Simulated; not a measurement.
# ScGa2, a composed functional: a self-consistent calculation at fixed positions

Program: an electronic-structure code (development build), plane waves with its own PAW datasets. The system is an isolated atom, molecule or cluster in a periodic box.

## Input

Lengths are in Å, energies in eV and positions fractional. Keys for the starting density, mixing and convergence are left out.

```yaml
crystal:
  lattice:
    - [13.15089, 0.0, 0.0]
    - [0.0, 13.782289, 0.0]
    - [0.0, 0.0, 16.514206]
  atoms:
    - { symbol: Sc, position: [0.498427973, 0.500778247, 0.501507678] }
    - { symbol: Ga, position: [0.443265815, 0.577041261, 0.352989411] }
    - { symbol: Ga, position: [0.556734185, 0.422958739, 0.647010589] }
kpoints:
  mp_grid: { grid: [1, 1, 1], shift: [0, 0, 0] }
magnetization:
  spin_polarized: false
scf:
  occupations: { method: methfessel_paxton, width: 0.0113 }
hamiltonian:
  pseudopotentials: { kind: paw }
  xc:
    exchange: pbe
    correlation: pbe
    exx: { coeff: 0.204, omega: 0.325 }
basis:
  ecutwfc: 420
```

## Result

- Free energy: -9695.2875 eV per cell, -3231.7625 eV per atom (its zero depends on the PAW datasets)
- Valence electrons: 37
- k-points at the start of the run: 1
- Spin: not polarised

Electrons near each atom are the smooth valence density's integral over a sphere (radii in Å: Sc 1.40, Ga 1.40). The spheres may overlap, only waves up to 11 Å⁻¹ are summed, and the values aren't ionic charges.

| Atom | Electrons |
|---|---|
| Sc 1 | 9.42 |
| Ga 2 | 11.60 |
| Ga 3 | 11.60 |

Long-wave Fourier components of the smooth valence density, as its integral over the cell times exp(-iG·r), in electrons:

| h k l | d, Å | Re | Im |
|---|---|---|---|
| 0 0 1 | 16.514 | -26.1 | 0.11 |
| 0 1 0 | 13.782 | -33.1 | 0.05 |
| 1 0 0 | 13.151 | -34.3 | -0.10 |
| 0 1 1 | 10.581 | 33.0 | -0.15 |
| 0 1 -1 | 10.581 | 14.2 | 0.05 |
| 1 0 1 | 10.287 | 17.3 | 0.00 |
| 1 0 -1 | 10.287 | 31.3 | 0.20 |
| 1 1 0 | 9.514 | 34.7 | 0.05 |
| 1 -1 0 | 9.514 | 26.7 | 0.15 |
| 0 0 2 | 8.257 | 3.12 | -0.19 |
| 1 1 1 | 8.244 | -27.0 | 0.05 |
| 1 1 -1 | 8.244 | -22.0 | -0.14 |
| 1 -1 1 | 8.244 | -5.11 | -0.04 |
| 1 -1 -1 | 8.244 | -34.4 | -0.24 |

This state isn't known to be the ground state.
